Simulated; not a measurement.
# Na4Au8, r2SCAN: a self-consistent calculation at fixed positions

Program: an electronic-structure code (development build), plane waves with its own PAW datasets. The cell is strained, with displaced atoms. It was generated, and needn't be a real material.

## Input

Lengths are in Å, energies in eV and positions fractional. Keys for the starting density, mixing and convergence are left out.

```yaml
crystal:
  lattice:
    - [-3.931893, 0.067345, 3.95112]
    - [4.034991, 0.021621, 4.054218]
    - [-0.045725, 7.645717, 0.088966]
  atoms:
    - { symbol: Na, position: [0.006601, 0.01377, 0.00746] }
    - { symbol: Na, position: [0.522614, 0.497866, 0.500642] }
    - { symbol: Na, position: [0.010333, 0.517507, 0.25236] }
    - { symbol: Na, position: [0.53201, 0.006016, 0.75245] }
    - { symbol: Au, position: [0.002658, 0.264638, 0.615177] }
    - { symbol: Au, position: [0.469704, 0.743828, 0.121889] }
    - { symbol: Au, position: [0.240667, 0.488811, 0.878917] }
    - { symbol: Au, position: [0.781626, 0.982937, 0.37788] }
    - { symbol: Au, position: [0.260698, 0.980674, 0.372499] }
    - { symbol: Au, position: [0.747182, 0.512398, 0.873554] }
    - { symbol: Au, position: [0.984253, 0.755112, 0.635339] }
    - { symbol: Au, position: [0.485512, 0.240066, 0.130952] }
kpoints:
  mp_grid: { grid: [3, 3, 3], shift: [0.5, 0.0, 0.0] }
magnetization:
  spin_polarized: false
scf:
  occupations: { method: fermi_dirac }
  lower_state_search: "off"
hamiltonian:
  pseudopotentials: { kind: paw }
  xc: r2scan
basis:
  ecutwfc: 500
```

## Result

- Free energy: -111266.5019 eV per cell, -9272.2085 eV per atom (its zero depends on the PAW datasets)
- Energy extrapolated to zero smearing: -111266.4357 eV per cell
- Valence electrons: 188
- k-points at the start of the run: 14
- Spin: not polarised

Electrons near each atom are the smooth valence density's integral over a sphere (radii in Å: Na 1.40, Au 1.40). The spheres may overlap, only waves up to 11 Å⁻¹ are summed, and the values aren't ionic charges.

| Atom | Electrons |
|---|---|
| Na 1 | 8.28 |
| Na 2 | 8.27 |
| Na 3 | 8.29 |
| Na 4 | 8.27 |
| Au 5 | 17.88 |
| Au 6 | 17.92 |
| Au 7 | 17.92 |
| Au 8 | 17.93 |
| Au 9 | 17.98 |
| Au 10 | 17.94 |
| Au 11 | 17.95 |
| Au 12 | 17.87 |

Long-wave Fourier components of the smooth valence density, as its integral over the cell times exp(-iG·r), in electrons:

| h k l | d, Å | Re | Im |
|---|---|---|---|
| 0 0 1 | 7.644 | 0.02 | -0.76 |
| 0 1 0 | 5.720 | -0.71 | 3.76 |
| 1 0 0 | 5.573 | 3.31 | -1.63 |
| 0 1 1 | 4.597 | -25.5 | -30.0 |
| 0 1 -1 | 4.563 | -28.3 | 27.9 |
| 1 0 1 | 4.557 | -35.6 | 20.9 |
| 1 0 -1 | 4.452 | -21.4 | -32.0 |
| 1 1 0 | 4.001 | -1.88 | 1.28 |
| 1 -1 0 | 3.982 | 2.22 | -0.34 |
| 0 0 2 | 3.822 | -0.12 | 0.00 |
| 1 1 1 | 3.579 | -1.71 | -4.87 |
| 1 -1 1 | 3.549 | -2.93 | 2.52 |
| 1 -1 -1 | 3.514 | -0.40 | -0.68 |
| 1 1 -1 | 3.512 | 0.27 | 6.28 |

This state isn't known to be the ground state.
